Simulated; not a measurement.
# Se6B2Tl2, CAM-B3LYP: a self-consistent calculation at fixed positions

Program: an electronic-structure code (development build), plane waves with its own PAW datasets. The cell is strained, with displaced atoms. It was generated, and needn't be a real material.

## Input

Lengths are in Å, energies in eV and positions fractional. Keys for the starting density, mixing and convergence are left out.

```yaml
crystal:
  lattice:
    - [-2.922774, 0.000266, 6.606711]
    - [6.326682, -0.001692, -0.002259]
    - [1.700293, 6.20847, 3.301741]
  atoms:
    - { symbol: Se, position: [0.068516, 0.100222, 0.854138] }
    - { symbol: Se, position: [0.907915, 0.454629, 0.144891] }
    - { symbol: B, position: [0.698414, 0.785442, 0.02371] }
    - { symbol: B, position: [0.81739, 0.386058, 0.886028] }
    - { symbol: Se, position: [0.481103, 0.922515, 0.118254] }
    - { symbol: Se, position: [0.613467, 0.564032, 0.899435] }
    - { symbol: Se, position: [0.710194, 0.586387, 0.3333] }
    - { symbol: Se, position: [0.029053, 0.404601, 0.677419] }
    - { symbol: Tl, position: [0.118096, 0.087254, 0.324954] }
    - { symbol: Tl, position: [0.425666, 0.929759, 0.672619] }
kpoints:
  mp_grid: { grid: [2, 2, 2], shift: [0, 0, 0] }
magnetization:
  spin_polarized: false
scf:
  occupations: { method: fermi_dirac }
hamiltonian:
  pseudopotentials: { kind: paw }
  xc: cam_b3lyp
basis:
  ecutwfc: 420
```

## Result

The hybrid ran on the mesh above. Its free energy and density were then corrected to a 3×4×3 mesh, by adding the change that a BLYP run showed between the two meshes.

- Free energy: -56159.0563 eV per cell, -5615.9056 eV per atom (its zero depends on the PAW datasets)
- Valence electrons: 128
- k-points at the start of the run: 8
- Spin: not polarised

Electrons near each atom are the smooth valence density's integral over a sphere (radii in Å: Se 1.40, B 1.15, Tl 1.40). The spheres may overlap, only waves up to 11 Å⁻¹ are summed, and the values aren't ionic charges.

| Atom | Electrons |
|---|---|
| Se 1 | 15.15 |
| Se 2 | 15.19 |
| B 3 | 2.89 |
| B 4 | 3.04 |
| Se 5 | 15.05 |
| Se 6 | 15.32 |
| Se 7 | 15.14 |
| Se 8 | 15.58 |
| Tl 9 | 11.11 |
| Tl 10 | 11.12 |

Long-wave Fourier components of the smooth valence density, as its integral over the cell times exp(-iG·r), in electrons:

| h k l | d, Å | Re | Im |
|---|---|---|---|
| 0 0 1 | 6.209 | 20.7 | 0.26 |
| 1 0 0 | 5.832 | 8.80 | 13.1 |
| 1 0 1 | 5.832 | 7.74 | 16.0 |
| 1 -1 0 | 5.625 | 0.22 | -2.52 |
| 0 1 0 | 5.245 | -9.12 | -0.99 |
| 0 1 1 | 5.243 | 9.83 | 5.92 |
| 1 -1 1 | 4.170 | -15.0 | 3.19 |
| 1 -1 -1 | 4.168 | 17.0 | -0.49 |
| 1 1 1 | 3.676 | -0.61 | -4.84 |
| 1 0 -1 | 3.508 | -19.4 | 2.66 |
| 1 0 2 | 3.507 | -23.6 | 7.80 |
| 2 -1 1 | 3.417 | -21.1 | -14.9 |
| 2 -1 0 | 3.417 | 18.7 | 12.2 |
| 0 1 -1 | 3.367 | -9.03 | 0.01 |

This state isn't known to be the ground state.
